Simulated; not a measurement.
# AgMg2Pr, a composed functional: a self-consistent calculation at fixed positions

Program: an electronic-structure code (development build), plane waves with its own PAW datasets. The cell is strained, with displaced atoms. It was generated, and needn't be a real material.

## Input

Lengths are in Å, energies in eV and positions fractional. Keys for the starting density, mixing and convergence are left out.

```yaml
crystal:
  lattice:
    - [-0.02549, 3.663705, 3.727059]
    - [3.644673, 0.006126, 3.695443]
    - [3.722227, 3.709642, -0.071428]
  atoms:
    - { symbol: Ag, position: [0.05626, 0.974198, 0.972057] }
    - { symbol: Mg, position: [0.273935, 0.255436, 0.231892] }
    - { symbol: Mg, position: [0.76616, 0.670424, 0.799418] }
    - { symbol: Pr, position: [0.444437, 0.532069, 0.508094] }
kpoints:
  mp_grid: { grid: [4, 4, 4], shift: [0.5, 0.5, 0.0] }
magnetization:
  spin_polarized: false
scf:
  occupations: { method: fermi_dirac }
  lower_state_search: standard
hamiltonian:
  pseudopotentials: { kind: paw }
  xc: { exchange: r2scan, correlation: pbe }
basis:
  ecutwfc: 500
```

## Result

- Free energy: -18402.0786 eV per cell, -4600.5197 eV per atom (its zero depends on the PAW datasets)
- Energy extrapolated to zero smearing: -18401.8970 eV per cell
- Valence electrons: 52
- k-points at the start of the run: 32
- Spin: not polarised

Electrons near each atom are the smooth valence density's integral over a sphere (radii in Å: Ag 1.40, Mg 1.40, Pr 1.40). The spheres may overlap, only waves up to 11 Å⁻¹ are summed, and the values aren't ionic charges.

| Atom | Electrons |
|---|---|
| Ag 1 | 17.96 |
| Mg 2 | 8.88 |
| Mg 3 | 8.89 |
| Pr 4 | 10.43 |

Long-wave Fourier components of the smooth valence density, as its integral over the cell times exp(-iG·r), in electrons:

| h k l | d, Å | Re | Im |
|---|---|---|---|
| 0 0 1 | 4.357 | 10.5 | 2.80 |
| 1 0 0 | 4.285 | 6.43 | -8.13 |
| 1 1 1 | 4.248 | 8.61 | -1.02 |
| 0 1 0 | 4.238 | 3.06 | 3.13 |
| 1 1 0 | 3.746 | 6.60 | -3.27 |
| 0 1 1 | 3.695 | 5.20 | 0.94 |
| 1 0 1 | 3.683 | 6.17 | 2.90 |
| 1 0 -1 | 2.667 | 27.1 | -4.38 |
| 0 1 -1 | 2.640 | 27.0 | 3.01 |
| 1 1 2 | 2.627 | 28.7 | 0.82 |
| 2 1 1 | 2.613 | 27.5 | -3.68 |
| 1 2 1 | 2.595 | 27.5 | 4.14 |
| 1 -1 0 | 2.591 | 25.4 | -7.65 |
| 1 1 -1 | 2.279 | -0.13 | -5.42 |

This state isn't known to be the ground state.
